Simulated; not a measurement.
# Ca2Ba2C2O6As, PBE: a self-consistent calculation at fixed positions

Program: an electronic-structure code (development build), plane waves with its own PAW datasets. The cell is a crystal's, with a point defect. It was generated, and needn't be a real material.

## Input

Lengths are in Å, energies in eV and positions fractional. Keys for the starting density, mixing and convergence are left out.

```yaml
crystal:
  lattice:
    - [5.720071, 0.012474, -0.010822]
    - [-2.849233, 4.791222, 0.044524]
    - [-0.026175, 0.109235, 13.145878]
  atoms:
    - { symbol: Ca, position: [0.325923, 0.668315, 0.306254] }
    - { symbol: Ca, position: [0.679594, 0.322358, 0.812074] }
    - { symbol: Ba, position: [0.330542, 0.675027, 0.995393] }
    - { symbol: Ba, position: [0.664848, 0.340796, 0.500473] }
    - { symbol: C, position: [0.003726, 0.00549, 0.425285] }
    - { symbol: C, position: [0.982103, 0.994048, 0.924088] }
    - { symbol: O, position: [0.137765, 0.864375, 0.422799] }
    - { symbol: O, position: [0.273254, 0.144386, 0.922137] }
    - { symbol: O, position: [0.129486, 0.280222, 0.425667] }
    - { symbol: O, position: [0.873154, 0.138282, 0.923547] }
    - { symbol: O, position: [0.74124, 0.869252, 0.420751] }
    - { symbol: O, position: [0.862246, 0.724983, 0.919011] }
    - { symbol: As, position: [0.259316, 0.650531, 0.67715] }
kpoints:
  mp_grid: { grid: [4, 4, 2], shift: [0.0, 0.5, 0.0] }
magnetization:
  spin_polarized: false
scf:
  occupations: { method: fermi_dirac }
  lower_state_search: "off"
hamiltonian:
  pseudopotentials: { kind: paw }
  xc: pbe
basis:
  ecutwfc: 420
```

## Result

- Free energy: -24301.9354 eV per cell, -1869.3796 eV per atom (its zero depends on the PAW datasets)
- Energy extrapolated to zero smearing: -24301.8510 eV per cell
- Valence electrons: 99
- k-points at the start of the run: 16
- Spin: not polarised

Electrons near each atom are the smooth valence density's integral over a sphere (radii in Å: Ca 1.40, Ba 1.40, C 1.06, O 0.95, As 1.40). The spheres may overlap, only waves up to 11 Å⁻¹ are summed, and the values aren't ionic charges.

| Atom | Electrons |
|---|---|
| Ca 1 | 8.28 |
| Ca 2 | 8.33 |
| Ba 3 | 7.29 |
| Ba 4 | 7.29 |
| C 5 | 5.57 |
| C 6 | 5.63 |
| O 7 | 5.84 |
| O 8 | 5.75 |
| O 9 | 5.89 |
| O 10 | 6.01 |
| O 11 | 5.92 |
| O 12 | 5.91 |
| As 13 | 13.71 |

Long-wave Fourier components of the smooth valence density, as its integral over the cell times exp(-iG·r), in electrons:

| h k l | d, Å | Re | Im |
|---|---|---|---|
| 0 0 1 | 13.145 | -6.32 | 13.7 |
| 0 0 2 | 6.572 | 17.3 | 34.5 |
| 1 0 0 | 4.923 | 5.78 | -12.7 |
| 1 -1 0 | 4.903 | -6.25 | 8.65 |
| 0 1 0 | 4.797 | -2.43 | 10.2 |
| 1 0 1 | 4.618 | -3.34 | 4.40 |
| 1 -1 -1 | 4.612 | -2.51 | 6.62 |
| 1 0 -1 | 4.602 | 3.15 | 5.53 |
| 1 -1 1 | 4.577 | 10.1 | -11.3 |
| 0 1 1 | 4.530 | 8.78 | -10.4 |
| 0 1 -1 | 4.482 | -1.67 | 2.44 |
| 0 0 3 | 4.381 | 11.0 | -1.13 |
| 1 -1 -2 | 3.953 | 10.5 | -20.9 |
| 1 0 2 | 3.950 | 0.10 | 18.1 |

This state isn't known to be the ground state.
